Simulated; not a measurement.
# NdP, PBE: a self-consistent calculation at fixed positions

Program: an electronic-structure code (development build), plane waves with its own PAW datasets. The cell matches entry 1538156 of the Crystallography Open Database, at 0.898 times its volume per atom.

## Input

Lengths are in Å, energies in eV and positions fractional. Keys for the starting density, mixing and convergence are left out.

```yaml
crystal:
  lattice:
    - [0.0, 2.816655, 2.816655]
    - [2.816655, 0.0, 2.816655]
    - [2.816655, 2.816655, 0.0]
  atoms:
    - { symbol: Nd, position: [0.0, 0.0, 0.0] }
    - { symbol: P, position: [0.5, 0.5, 0.5] }
kpoints:
  mp_grid: { grid: [6, 6, 6], shift: [0.0, 0.0, 0.0] }
magnetization:
  spin_polarized: false
scf:
  occupations: { method: fermi_dirac }
  lower_state_search: "off"
hamiltonian:
  pseudopotentials: { kind: paw }
  xc: pbe
basis:
  ecutwfc: 420
```

## Result

- Free energy: -8088.1454 eV per cell, -4044.0727 eV per atom (its zero depends on the PAW datasets)
- Energy extrapolated to zero smearing: -8087.8732 eV per cell
- Valence electrons: 19
- k-points at the start of the run: 16
- Spin: not polarised

Electrons near each atom are the smooth valence density's integral over a sphere (radii in Å: Nd 1.40, P 1.39). The spheres may overlap, only waves up to 11 Å⁻¹ are summed, and the values aren't ionic charges.

| Atom | Electrons |
|---|---|
| Nd 1 | 11.60 |
| P 2 | 4.67 |

Long-wave Fourier components of the smooth valence density, as its integral over the cell times exp(-iG·r), in electrons:

| h k l | d, Å | Re | Im |
|---|---|---|---|
| 0 0 1 | 3.252 | 5.01 | 0.00 |
| 0 1 0 | 3.252 | 5.01 | 0.00 |
| 1 0 0 | 3.252 | 5.01 | 0.00 |
| 1 1 1 | 3.252 | 5.01 | 0.00 |
| 0 1 1 | 2.817 | 7.53 | 0.00 |
| 1 0 1 | 2.817 | 7.53 | 0.00 |
| 1 1 0 | 2.817 | 7.53 | 0.00 |
| 0 1 -1 | 1.992 | 3.37 | 0.00 |
| 1 0 -1 | 1.992 | 3.37 | 0.00 |
| 1 1 2 | 1.992 | 3.37 | 0.00 |
| 1 2 1 | 1.992 | 3.37 | 0.00 |
| 1 -1 0 | 1.992 | 3.37 | 0.00 |
| 2 1 1 | 1.992 | 3.37 | 0.00 |
| 0 1 2 | 1.698 | 1.94 | 0.00 |

This state isn't known to be the ground state.
